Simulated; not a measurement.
# Ge4Zr4Se4, r2SCAN: a self-consistent calculation at fixed positions

Program: an electronic-structure code (development build), plane waves with its own PAW datasets. The cell is strained, with displaced atoms. It was generated, and needn't be a real material.

## Input

Lengths are in Å, energies in eV and positions fractional. Keys for the starting density, mixing and convergence are left out.

```yaml
crystal:
  lattice:
    - [7.200985, 0.066023, -0.053883]
    - [0.033012, 3.568154, 0.092366]
    - [3.54033, 0.239271, 8.285629]
  atoms:
    - { symbol: Ge, position: [0.983111, 0.987335, 0.988589] }
    - { symbol: Ge, position: [0.481309, 0.003299, 0.030477] }
    - { symbol: Ge, position: [0.2532, 0.45503, 0.022254] }
    - { symbol: Ge, position: [0.774547, 0.493517, 0.973374] }
    - { symbol: Zr, position: [0.378926, 0.524716, 0.280286] }
    - { symbol: Zr, position: [0.846005, 0.475209, 0.28011] }
    - { symbol: Zr, position: [0.371997, 0.002506, 0.733135] }
    - { symbol: Zr, position: [0.908496, 0.966856, 0.728134] }
    - { symbol: Se, position: [0.176351, 0.545257, 0.61238] }
    - { symbol: Se, position: [0.71527, 0.50762, 0.61193] }
    - { symbol: Se, position: [0.044251, 0.958993, 0.392505] }
    - { symbol: Se, position: [0.582739, 0.954563, 0.386725] }
kpoints:
  mp_grid: { grid: [3, 5, 2], shift: [0.5, 0.5, 0.0] }
magnetization:
  spin_polarized: false
scf:
  occupations: { method: fermi_dirac }
  lower_state_search: "off"
hamiltonian:
  pseudopotentials: { kind: paw }
  xc: r2scan
basis:
  ecutwfc: 500
```

## Result

- Free energy: -55914.1055 eV per cell, -4659.5088 eV per atom (its zero depends on the PAW datasets)
- Energy extrapolated to zero smearing: -55914.0637 eV per cell
- Valence electrons: 168
- k-points at the start of the run: 16
- Spin: not polarised

Electrons near each atom are the smooth valence density's integral over a sphere (radii in Å: Ge 1.40, Zr 1.40, Se 1.40). The spheres may overlap, only waves up to 11 Å⁻¹ are summed, and the values aren't ionic charges.

| Atom | Electrons |
|---|---|
| Ge 1 | 13.39 |
| Ge 2 | 13.33 |
| Ge 3 | 13.23 |
| Ge 4 | 13.42 |
| Zr 5 | 10.13 |
| Zr 6 | 10.22 |
| Zr 7 | 9.95 |
| Zr 8 | 10.43 |
| Se 9 | 15.52 |
| Se 10 | 15.33 |
| Se 11 | 15.33 |
| Se 12 | 15.51 |

Long-wave Fourier components of the smooth valence density, as its integral over the cell times exp(-iG·r), in electrons:

| h k l | d, Å | Re | Im |
|---|---|---|---|
| 0 0 1 | 8.304 | -0.58 | -0.72 |
| 1 0 0 | 6.643 | 6.39 | 3.75 |
| 1 0 1 | 6.569 | -1.81 | 4.50 |
| 1 0 -1 | 4.422 | -1.99 | -10.9 |
| 1 0 2 | 4.356 | -6.06 | 3.96 |
| 0 0 2 | 4.152 | 21.6 | -0.05 |
| 2 0 1 | 3.600 | -0.08 | 9.30 |
| 0 1 0 | 3.564 | 0.02 | 9.08 |
| 0 1 1 | 3.337 | 1.24 | -15.3 |
| 2 0 0 | 3.321 | -1.34 | 3.09 |
| 2 0 2 | 3.284 | -0.32 | 7.26 |
| 0 1 -1 | 3.216 | 1.53 | -5.16 |
| 1 1 1 | 3.183 | -2.59 | -0.33 |
| 1 -1 0 | 3.144 | -0.52 | -3.51 |

This state isn't known to be the ground state.
